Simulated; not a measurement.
# Pd2PrAl3, PBE: a self-consistent calculation at fixed positions

Program: an electronic-structure code (development build), plane waves with its own PAW datasets. The cell is a known structure type with other elements put in, then strained and with its atoms displaced. It was generated, and needn't be a real material.

## Input

Lengths are in Å, energies in eV and positions fractional. Keys for the starting density, mixing and convergence are left out.

```yaml
crystal:
  lattice:
    - [2.693191, 4.675847, 0.042327]
    - [-2.677793, 4.666957, 0.060677]
    - [-0.014237, 0.046139, 4.208574]
  atoms:
    - { symbol: Pd, position: [0.392584, 0.282319, 0.041133] }
    - { symbol: Pd, position: [0.620142, 0.723429, 0.972829] }
    - { symbol: Pr, position: [0.036355, 0.056453, 0.975485] }
    - { symbol: Al, position: [0.45973, 0.514952, 0.533026] }
    - { symbol: Al, position: [0.475909, 0.989844, 0.51555] }
    - { symbol: Al, position: [0.955219, 0.573436, 0.527099] }
kpoints:
  mp_grid: { grid: [4, 4, 4], shift: [0.5, 0.5, 0.0] }
magnetization:
  spin_polarized: false
scf:
  occupations: { method: fermi_dirac }
  lower_state_search: "off"
hamiltonian:
  pseudopotentials: { kind: paw }
  xc: pbe
basis:
  ecutwfc: 420
```

## Result

- Free energy: -22495.2052 eV per cell, -3749.2009 eV per atom (its zero depends on the PAW datasets)
- Energy extrapolated to zero smearing: -22494.9896 eV per cell
- Valence electrons: 58
- k-points at the start of the run: 32
- Spin: not polarised

Electrons near each atom are the smooth valence density's integral over a sphere (radii in Å: Pd 1.40, Pr 1.40, Al 1.40). The spheres may overlap, only waves up to 11 Å⁻¹ are summed, and the values aren't ionic charges.

| Atom | Electrons |
|---|---|
| Pd 1 | 17.57 |
| Pd 2 | 17.70 |
| Pr 3 | 10.52 |
| Al 4 | 2.34 |
| Al 5 | 2.75 |
| Al 6 | 2.29 |

Long-wave Fourier components of the smooth valence density, as its integral over the cell times exp(-iG·r), in electrons:

| h k l | d, Å | Re | Im |
|---|---|---|---|
| 1 1 0 | 4.670 | -9.19 | -3.83 |
| 1 0 0 | 4.663 | -15.4 | -1.35 |
| 0 1 0 | 4.649 | 1.47 | -2.01 |
| 0 0 1 | 4.208 | 32.0 | 0.69 |
| 1 1 1 | 3.161 | -1.38 | -1.84 |
| 0 1 1 | 3.146 | -3.17 | -1.19 |
| 1 0 1 | 3.132 | -14.6 | 1.31 |
| 1 0 -1 | 3.116 | -8.31 | -2.07 |
| 0 1 -1 | 3.094 | 6.39 | -3.05 |
| 1 1 -1 | 3.092 | -11.3 | -3.67 |
| 2 1 0 | 2.698 | 22.9 | -5.42 |
| 1 2 0 | 2.690 | 22.3 | -5.57 |
| 1 -1 0 | 2.685 | 20.9 | 0.09 |
| 2 2 0 | 2.335 | -7.38 | -2.22 |

This state isn't known to be the ground state.
